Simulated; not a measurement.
# B2, r2SCAN: a self-consistent calculation at fixed positions

Program: an electronic-structure code (development build), plane waves with its own PAW datasets. The system is an isolated atom, molecule or cluster in a periodic box.

## Input

Lengths are in Å, energies in eV and positions fractional. Keys for the starting density, mixing and convergence are left out.

```yaml
crystal:
  lattice:
    - [13.363414, 0.0, 0.0]
    - [0.0, 9.500917, 0.0]
    - [0.0, 0.0, 11.018948]
  atoms:
    - { symbol: B, position: [0.169236, 0.913629, 0.14361] }
    - { symbol: B, position: [0.310952, 0.914672, 0.181097] }
kpoints:
  mp_grid: { grid: [1, 1, 1], shift: [0.0, 0.0, 0.0] }
magnetization:
  spin_polarized: false
scf:
  occupations: { method: fermi_dirac }
  lower_state_search: "off"
hamiltonian:
  pseudopotentials: { kind: paw }
  xc: r2scan
basis:
  ecutwfc: 500
```

## Result

- Free energy: -302.5336 eV per cell, -151.2668 eV per atom (its zero depends on the PAW datasets)
- Energy extrapolated to zero smearing: -302.3434 eV per cell
- Valence electrons: 6
- k-points at the start of the run: 1
- Spin: not polarised

Electrons near each atom are the smooth valence density's integral over a sphere (radii in Å: B 1.15). The spheres may overlap, only waves up to 11 Å⁻¹ are summed, and the values aren't ionic charges.

| Atom | Electrons |
|---|---|
| B 1 | 2.06 |
| B 2 | 2.06 |

Long-wave Fourier components of the smooth valence density, as its integral over the cell times exp(-iG·r), in electrons:

| h k l | d, Å | Re | Im |
|---|---|---|---|
| 1 0 0 | 13.363 | 0.32 | -5.09 |
| 0 0 1 | 11.019 | 2.89 | -4.71 |
| 0 1 0 | 9.501 | 4.67 | 2.79 |
| 1 0 1 | 8.502 | -3.61 | -2.54 |
| 1 0 -1 | 8.502 | 4.42 | -2.35 |
| 1 1 0 | 7.743 | 2.62 | -3.81 |
| 1 -1 0 | 7.743 | -2.13 | -4.12 |
| 0 1 1 | 7.196 | 4.45 | -2.32 |
| 0 1 -1 | 7.196 | 0.06 | 5.03 |
| 2 0 0 | 6.682 | -2.94 | -0.37 |
| 1 1 1 | 6.335 | -1.63 | -3.66 |
| 1 1 -1 | 6.335 | 4.54 | 0.23 |
| 1 -1 1 | 6.335 | -4.02 | -0.30 |
| 1 -1 -1 | 6.335 | 2.35 | -3.90 |

This state isn't known to be the ground state.
